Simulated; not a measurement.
# TbGe6Ru6, PBE: a self-consistent calculation at fixed positions

Program: an electronic-structure code (development build), plane waves with its own PAW datasets. The cell is a known structure type with other elements put in, then strained and with its atoms displaced. It was generated, and needn't be a real material.

## Input

Lengths are in Å, energies in eV and positions fractional. Keys for the starting density, mixing and convergence are left out.

```yaml
crystal:
  lattice:
    - [2.587639, 4.470248, 0.006989]
    - [-2.584277, 4.468307, 0.001759]
    - [0.008533, 0.008241, 8.382832]
  atoms:
    - { symbol: Tb, position: [0.002323, 0.984274, 0.995874] }
    - { symbol: Ge, position: [0.3405, 0.325717, 0.497536] }
    - { symbol: Ge, position: [0.682622, 0.66665, 0.506851] }
    - { symbol: Ge, position: [0.326812, 0.333296, 0.997843] }
    - { symbol: Ge, position: [0.66475, 0.681019, 0.986237] }
    - { symbol: Ge, position: [0.004886, 0.995459, 0.652738] }
    - { symbol: Ge, position: [0.002657, 0.979586, 0.32281] }
    - { symbol: Ru, position: [0.511533, 0.492519, 0.754466] }
    - { symbol: Ru, position: [0.509744, 0.00034, 0.754683] }
    - { symbol: Ru, position: [0.003611, 0.49203, 0.752718] }
    - { symbol: Ru, position: [0.99703, 0.49736, 0.245729] }
    - { symbol: Ru, position: [0.494566, 0.011084, 0.260964] }
    - { symbol: Ru, position: [0.48803, 0.507547, 0.242543] }
kpoints:
  mp_grid: { grid: [4, 4, 2], shift: [0.0, 0.5, 0.0] }
magnetization:
  spin_polarized: false
scf:
  occupations: { method: fermi_dirac }
  lower_state_search: "off"
hamiltonian:
  pseudopotentials: { kind: paw }
  xc: pbe
basis:
  ecutwfc: 420
```

## Result

- Free energy: -70982.5029 eV per cell, -5460.1925 eV per atom (its zero depends on the PAW datasets)
- Energy extrapolated to zero smearing: -70981.9529 eV per cell
- Valence electrons: 199
- k-points at the start of the run: 16
- Spin: not polarised

Electrons near each atom are the smooth valence density's integral over a sphere (radii in Å: Tb 1.40, Ge 1.40, Ru 1.40). The spheres may overlap, only waves up to 11 Å⁻¹ are summed, and the values aren't ionic charges.

| Atom | Electrons |
|---|---|
| Tb 1 | 17.03 |
| Ge 2 | 13.19 |
| Ge 3 | 13.16 |
| Ge 4 | 13.40 |
| Ge 5 | 13.43 |
| Ge 6 | 13.04 |
| Ge 7 | 13.14 |
| Ru 8 | 15.60 |
| Ru 9 | 15.66 |
| Ru 10 | 15.65 |
| Ru 11 | 15.57 |
| Ru 12 | 15.58 |
| Ru 13 | 15.53 |

Long-wave Fourier components of the smooth valence density, as its integral over the cell times exp(-iG·r), in electrons:

| h k l | d, Å | Re | Im |
|---|---|---|---|
| 0 0 1 | 8.383 | 5.36 | 1.15 |
| 1 0 0 | 4.478 | -9.42 | -0.02 |
| 0 1 0 | 4.475 | -9.11 | 1.77 |
| 1 1 0 | 4.469 | -12.6 | 3.86 |
| 0 0 2 | 4.191 | -24.5 | 2.45 |
| 1 0 1 | 3.954 | -1.01 | -2.15 |
| 0 1 -1 | 3.949 | 0.83 | 2.35 |
| 1 1 1 | 3.947 | 5.87 | -0.96 |
| 0 1 1 | 3.946 | 1.59 | 0.30 |
| 1 0 -1 | 3.945 | 6.09 | 0.23 |
| 1 1 -1 | 3.941 | 0.85 | 1.58 |
| 1 0 2 | 3.064 | 2.90 | -3.33 |
| 0 1 -2 | 3.060 | 4.89 | 0.61 |
| 1 1 2 | 3.060 | 0.12 | -2.97 |

This state isn't known to be the ground state.
